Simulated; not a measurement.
# Se2Mn, a composed functional: a self-consistent calculation at fixed positions

Program: an electronic-structure code (development build), plane waves with its own PAW datasets. The cell is a known structure type with other elements put in, at an estimated volume. It was generated, and needn't be a real material.

## Input

Lengths are in Å, energies in eV and positions fractional. Keys for the starting density, mixing and convergence are left out.

```yaml
crystal:
  lattice:
    - [3.235373, 0.0, 0.0]
    - [-1.617687, 2.80192, 0.0]
    - [-1.617687, 0.933973, 6.352811]
  atoms:
    - { symbol: Se, position: [0.7497, 0.2503, 0.249] }
    - { symbol: Mn, position: [0.3333, 0.6667, 0.0], spin: 4.5 }
    - { symbol: Se, position: [0.5833, 0.4167, 0.75] }
kpoints:
  mp_grid: { grid: [6, 6, 3], shift: [0, 0, 0] }
magnetization:
  spin_polarized: true
scf:
  occupations: { method: fermi_dirac, width: 0.0169 }
hamiltonian:
  pseudopotentials: { kind: paw }
  xc:
    exchange: pbe
    correlation: pbe
    exx: { coeff: 0.192, omega: 0.304 }
basis:
  ecutwfc: 420
```

## Result

- Free energy: -14839.2541 eV per cell, -4946.4180 eV per atom (its zero depends on the PAW datasets)
- Energy extrapolated to zero smearing: -14839.2535 eV per cell
- Valence electrons: 47
- k-points at the start of the run: 34
- Spin: collinear
- Total spin moment of the cell: about 3.0 μB

Electrons near each atom are the smooth valence density's integral over a sphere (radii in Å: Se 1.40, Mn 1.40). The spheres may overlap, only waves up to 11 Å⁻¹ are summed, and the values aren't ionic charges. The spin moments are the program's own, from other spheres that don't overlap.

| Atom | Electrons | Spin moment, μB |
|---|---|---|
| Se 1 | 15.07 | -0.21 |
| Mn 2 | 14.64 | 3.35 |
| Se 3 | 15.07 | -0.21 |

Long-wave Fourier components of the smooth valence density, as its integral over the cell times exp(-iG·r), in electrons:

| h k l | d, Å | Re | Im |
|---|---|---|---|
| 0 0 1 | 6.353 | 13.7 | 0.00 |
| 0 0 2 | 3.176 | -11.8 | -0.14 |
| 1 0 0 | 2.772 | -13.9 | 6.93 |
| 0 1 0 | 2.772 | -13.9 | -6.93 |
| 1 -1 -1 | 2.772 | -13.9 | -6.94 |
| 0 1 1 | 2.688 | -9.88 | -0.43 |
| 1 0 -1 | 2.688 | -9.88 | 0.43 |
| 1 -1 0 | 2.688 | -9.88 | -0.43 |
| 1 0 1 | 2.415 | 0.16 | -15.6 |
| 0 1 -1 | 2.415 | 0.16 | 15.6 |
| 1 -1 -2 | 2.415 | 0.16 | 15.6 |
| 1 0 -2 | 2.258 | 3.25 | -20.3 |
| 0 1 2 | 2.258 | 3.25 | 20.3 |
| 1 -1 1 | 2.258 | 3.25 | 20.3 |

This state isn't known to be the ground state.
